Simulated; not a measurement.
# F4S4Er4, PBE: a self-consistent calculation at fixed positions

Program: an electronic-structure code (development build), plane waves with its own PAW datasets. The cell is disordered. It was generated, and needn't be a real material.

## Input

Lengths are in Å, energies in eV and positions fractional. Keys for the starting density, mixing and convergence are left out.

```yaml
crystal:
  lattice:
    - [6.491457, 0.883934, 0.253774]
    - [-0.289158, 6.410355, -0.159105]
    - [-0.048925, -0.097739, 4.810869]
  atoms:
    - { symbol: F, position: [0.276294, 0.242633, 0.189295] }
    - { symbol: F, position: [0.917666, 0.001522, 0.937541] }
    - { symbol: F, position: [0.340187, 0.701479, 0.201905] }
    - { symbol: F, position: [0.77565, 0.802128, 0.977221] }
    - { symbol: S, position: [0.224027, 0.495245, 0.434383] }
    - { symbol: S, position: [0.431259, 0.333692, 0.743126] }
    - { symbol: S, position: [0.079874, 0.877206, 0.247165] }
    - { symbol: S, position: [0.468586, 0.999823, 0.239173] }
    - { symbol: Er, position: [0.738678, 0.709321, 0.474934] }
    - { symbol: Er, position: [0.015751, 0.459562, 0.940029] }
    - { symbol: Er, position: [0.796679, 0.203852, 0.432585] }
    - { symbol: Er, position: [0.27511, 0.938336, 0.743737] }
kpoints:
  mp_grid: { grid: [3, 3, 4], shift: [0.5, 0.0, 0.0] }
magnetization:
  spin_polarized: false
scf:
  occupations: { method: fermi_dirac }
  lower_state_search: "off"
hamiltonian:
  pseudopotentials: { kind: paw }
  xc: pbe
basis:
  ecutwfc: 420
```

## Result

- Free energy: -55183.8516 eV per cell, -4598.6543 eV per atom (its zero depends on the PAW datasets)
- Energy extrapolated to zero smearing: -55182.8227 eV per cell
- Valence electrons: 140
- k-points at the start of the run: 19
- Spin: not polarised

Electrons near each atom are the smooth valence density's integral over a sphere (radii in Å: F 0.96, S 1.32, Er 1.40). The spheres may overlap, only waves up to 11 Å⁻¹ are summed, and the values aren't ionic charges.

| Atom | Electrons |
|---|---|
| F 1 | 6.75 |
| F 2 | 6.74 |
| F 3 | 6.76 |
| F 4 | 6.75 |
| S 5 | 5.51 |
| S 6 | 5.34 |
| S 7 | 5.58 |
| S 8 | 5.49 |
| Er 9 | 20.07 |
| Er 10 | 20.08 |
| Er 11 | 20.08 |
| Er 12 | 20.06 |

Long-wave Fourier components of the smooth valence density, as its integral over the cell times exp(-iG·r), in electrons:

| h k l | d, Å | Re | Im |
|---|---|---|---|
| 1 0 0 | 6.527 | 18.7 | 4.34 |
| 0 1 0 | 6.386 | 8.06 | 7.60 |
| 0 0 1 | 4.805 | -5.79 | -0.19 |
| 1 1 0 | 4.786 | -13.7 | -12.2 |
| 1 -1 0 | 4.372 | -9.53 | 1.93 |
| 0 1 -1 | 3.930 | -1.28 | -5.52 |
| 1 0 1 | 3.926 | 28.0 | -19.3 |
| 1 0 -1 | 3.815 | 4.24 | -28.2 |
| 0 1 1 | 3.756 | -9.09 | 5.38 |
| 1 1 -1 | 3.414 | -26.0 | 9.87 |
| 1 1 1 | 3.369 | -3.30 | 1.08 |
| 1 -1 1 | 3.321 | 10.6 | -2.28 |
| 2 0 0 | 3.264 | -34.0 | 21.4 |
| 0 2 0 | 3.193 | -6.06 | 7.49 |

This state isn't known to be the ground state.
